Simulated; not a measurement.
# Ag4MgB, BLYP: a self-consistent calculation at fixed positions

Program: an electronic-structure code (development build), plane waves with its own PAW datasets. The cell is a known structure type with other elements put in, at an estimated volume. It was generated, and needn't be a real material.

## Input

Lengths are in Å, energies in eV and positions fractional. Keys for the starting density, mixing and convergence are left out.

```yaml
crystal:
  lattice:
    - [0.0, 3.609562, 3.609562]
    - [3.609562, 0.0, 3.609562]
    - [3.609562, 3.609562, 0.0]
  atoms:
    - { symbol: Ag, position: [0.625, 0.625, 0.625] }
    - { symbol: Ag, position: [0.125, 0.625, 0.625] }
    - { symbol: Ag, position: [0.625, 0.625, 0.125] }
    - { symbol: Ag, position: [0.625, 0.125, 0.625] }
    - { symbol: Mg, position: [0.0, 0.0, 0.0] }
    - { symbol: B, position: [0.25, 0.25, 0.25] }
kpoints:
  mp_grid: { grid: [4, 4, 4], shift: [0.0, 0.0, 0.0] }
magnetization:
  spin_polarized: false
scf:
  occupations: { method: fermi_dirac }
  lower_state_search: "off"
hamiltonian:
  pseudopotentials: { kind: paw }
  xc: blyp
basis:
  ecutwfc: 420
```

## Result

- Free energy: -32500.4352 eV per cell, -5416.7392 eV per atom (its zero depends on the PAW datasets)
- Energy extrapolated to zero smearing: -32500.3713 eV per cell
- Valence electrons: 89
- k-points at the start of the run: 8
- Spin: not polarised

Electrons near each atom are the smooth valence density's integral over a sphere (radii in Å: Ag 1.40, Mg 1.40, B 1.15). The spheres may overlap, only waves up to 11 Å⁻¹ are summed, and the values aren't ionic charges.

| Atom | Electrons |
|---|---|
| Ag 1 | 18.49 |
| Ag 2 | 18.49 |
| Ag 3 | 18.49 |
| Ag 4 | 18.49 |
| Mg 5 | 8.86 |
| B 6 | 2.13 |

Long-wave Fourier components of the smooth valence density, as its integral over the cell times exp(-iG·r), in electrons:

| h k l | d, Å | Re | Im |
|---|---|---|---|
| 0 0 1 | 4.168 | -13.5 | 19.5 |
| 0 1 0 | 4.168 | -13.5 | 19.5 |
| 1 0 0 | 4.168 | -13.5 | 19.5 |
| 1 1 1 | 4.168 | -13.5 | -19.5 |
| 0 1 1 | 3.610 | 5.89 | 0.00 |
| 1 0 1 | 3.610 | 5.89 | 0.00 |
| 1 1 0 | 3.610 | 5.89 | 0.00 |
| 1 2 1 | 2.552 | 7.43 | 0.00 |
| 2 1 1 | 2.552 | 7.43 | 0.00 |
| 0 1 -1 | 2.552 | 7.43 | 0.00 |
| 1 0 -1 | 2.552 | 7.43 | 0.00 |
| 1 1 2 | 2.552 | 7.43 | 0.00 |
| 1 -1 0 | 2.552 | 7.43 | 0.00 |
| 0 1 2 | 2.177 | 19.2 | 13.7 |

This state isn't known to be the ground state.
